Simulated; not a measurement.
# Ga4Cr2S4Li2, r2SCAN: a self-consistent calculation at fixed positions

Program: an electronic-structure code (development build), plane waves with its own PAW datasets. The cell is a stack of two films. It was generated, and needn't be a real material.

## Input

Lengths are in Å, energies in eV and positions fractional. Keys for the starting density, mixing and convergence are left out.

```yaml
crystal:
  lattice:
    - [3.85797, -0.000648, 0.027562]
    - [1.314166, -2.800245, 0.014996]
    - [0.136578, -0.038236, 19.386403]
  atoms:
    - { symbol: Ga, position: [0.1948, 0.971252, 0.043716] }
    - { symbol: Ga, position: [0.28792, 0.049673, 0.230311] }
    - { symbol: Ga, position: [0.791813, 0.70647, 0.129748] }
    - { symbol: Ga, position: [0.725007, 0.817666, 0.31484] }
    - { symbol: Cr, position: [0.510382, 0.180316, 0.480435] }
    - { symbol: Cr, position: [0.447981, 0.221375, 0.779476] }
    - { symbol: S, position: [0.777836, 0.519953, 0.561993] }
    - { symbol: S, position: [0.81375, 0.517739, 0.85297] }
    - { symbol: S, position: [0.120688, 0.786256, 0.417554] }
    - { symbol: S, position: [0.094759, 0.925127, 0.72322] }
    - { symbol: Li, position: [0.435007, 0.131582, 0.631783] }
    - { symbol: Li, position: [0.471986, 0.258618, 0.923621] }
kpoints:
  mp_grid: { grid: [5, 6, 1], shift: [0.0, 0.5, 0.0] }
magnetization:
  spin_polarized: false
scf:
  occupations: { method: fermi_dirac }
  lower_state_search: "off"
hamiltonian:
  pseudopotentials: { kind: paw }
  xc: r2scan
basis:
  ecutwfc: 500
```

## Result

- Free energy: -25962.8750 eV per cell, -2163.5729 eV per atom (its zero depends on the PAW datasets)
- Energy extrapolated to zero smearing: -25962.6993 eV per cell
- Valence electrons: 110
- k-points at the start of the run: 15
- Spin: not polarised

Electrons near each atom are the smooth valence density's integral over a sphere (radii in Å: Ga 1.40, Cr 1.40, S 1.32, Li 1.40). The spheres may overlap, only waves up to 11 Å⁻¹ are summed, and the values aren't ionic charges.

| Atom | Electrons |
|---|---|
| Ga 1 | 11.86 |
| Ga 2 | 12.03 |
| Ga 3 | 11.96 |
| Ga 4 | 11.95 |
| Cr 5 | 13.40 |
| Cr 6 | 13.52 |
| S 7 | 5.40 |
| S 8 | 5.41 |
| S 9 | 5.47 |
| S 10 | 5.52 |
| Li 11 | 2.97 |
| Li 12 | 2.81 |

Long-wave Fourier components of the smooth valence density, as its integral over the cell times exp(-iG·r), in electrons:

| h k l | d, Å | Re | Im |
|---|---|---|---|
| 0 0 1 | 19.385 | -0.88 | -12.1 |
| 0 0 2 | 9.692 | -8.83 | -0.96 |
| 0 0 3 | 6.462 | -14.7 | -15.3 |
| 0 0 4 | 4.846 | 16.7 | -14.2 |
| 0 0 5 | 3.877 | -6.50 | -5.43 |
| 1 0 0 | 3.492 | -14.8 | -1.18 |
| 1 0 1 | 3.443 | 15.7 | -14.1 |
| 1 0 -1 | 3.430 | 5.84 | -0.46 |
| 1 0 2 | 3.297 | -0.58 | -8.63 |
| 1 0 -2 | 3.274 | 6.31 | 8.18 |
| 0 0 6 | 3.231 | -1.73 | 10.7 |
| 1 0 3 | 3.087 | 7.80 | -6.21 |
| 1 0 -3 | 3.058 | 15.2 | -3.40 |
| 1 1 0 | 2.856 | -24.6 | 2.46 |

This state isn't known to be the ground state.
